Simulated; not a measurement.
# CaNiSi2O6, r2SCAN: a self-consistent calculation at fixed positions

Program: an electronic-structure code (development build), plane waves with its own PAW datasets. The cell is a known structure type with other elements put in, at an estimated volume. It was generated, and needn't be a real material.

## Input

Lengths are in Å, energies in eV and positions fractional. Keys for the starting density, mixing and convergence are left out.

```yaml
crystal:
  lattice:
    - [4.93049814, 0.0, 0.0]
    - [-2.46524907, 4.26994236, 0.0]
    - [-2.46524907, 1.42331412, 5.47308409]
  atoms:
    - { symbol: Ca, position: [0.0, 0.0, 0.0] }
    - { symbol: Ni, position: [0.5, 0.5, 0.5] }
    - { symbol: Si, position: [0.2431, 0.7569, 0.7293] }
    - { symbol: Si, position: [0.7569, 0.2431, 0.2707] }
    - { symbol: O, position: [0.4922, 0.7203, 0.732] }
    - { symbol: O, position: [0.2797, 0.0399, 0.732] }
    - { symbol: O, position: [0.9601, 0.5078, 0.732] }
    - { symbol: O, position: [0.5078, 0.2797, 0.268] }
    - { symbol: O, position: [0.7203, 0.9601, 0.268] }
    - { symbol: O, position: [0.0399, 0.4922, 0.268] }
kpoints:
  mp_grid: { grid: [4, 4, 4], shift: [0.0, 0.0, 0.5] }
magnetization:
  spin_polarized: false
scf:
  occupations: { method: cold, width: 0.0662 }
  lower_state_search: "off"
hamiltonian:
  pseudopotentials: { kind: paw }
  xc: r2scan
basis:
  ecutwfc: 500
```

## Result

- Free energy: -12348.7066 eV per cell, -1234.8707 eV per atom (its zero depends on the PAW datasets)
- Energy extrapolated to zero smearing: -12348.6954 eV per cell
- Valence electrons: 72
- k-points at the start of the run: 12
- Spin: not polarised

Electrons near each atom are the smooth valence density's integral over a sphere (radii in Å: Ca 1.40, Ni 1.38, Si 1.40, O 0.95). The spheres may overlap, only waves up to 11 Å⁻¹ are summed, and the values aren't ionic charges.

| Atom | Electrons |
|---|---|
| Ca 1 | 8.39 |
| Ni 2 | 17.28 |
| Si 3 | 11.52 |
| Si 4 | 11.52 |
| O 5 | 6.12 |
| O 6 | 6.12 |
| O 7 | 6.12 |
| O 8 | 6.12 |
| O 9 | 6.12 |
| O 10 | 6.12 |

Long-wave Fourier components of the smooth valence density, as its integral over the cell times exp(-iG·r), in electrons:

| h k l | d, Å | Re | Im |
|---|---|---|---|
| 0 0 1 | 5.473 | -12.7 | 0.00 |
| 0 1 0 | 4.133 | -10.3 | 0.00 |
| 1 0 0 | 4.133 | -10.3 | 0.00 |
| 1 -1 -1 | 4.133 | -10.3 | 0.00 |
| 0 1 1 | 3.788 | 10.4 | 0.00 |
| 1 0 -1 | 3.788 | 10.4 | 0.00 |
| 1 -1 0 | 3.788 | 10.4 | 0.00 |
| 0 1 -1 | 2.959 | 28.3 | 0.00 |
| 1 0 1 | 2.959 | 28.3 | 0.00 |
| 1 -1 -2 | 2.959 | 28.3 | 0.00 |
| 0 0 2 | 2.736 | -9.22 | 0.00 |
| 0 1 2 | 2.603 | -4.09 | 0.00 |
| 1 0 -2 | 2.603 | -4.09 | 0.00 |
| 1 -1 1 | 2.603 | -4.09 | 0.00 |

This state isn't known to be the ground state.
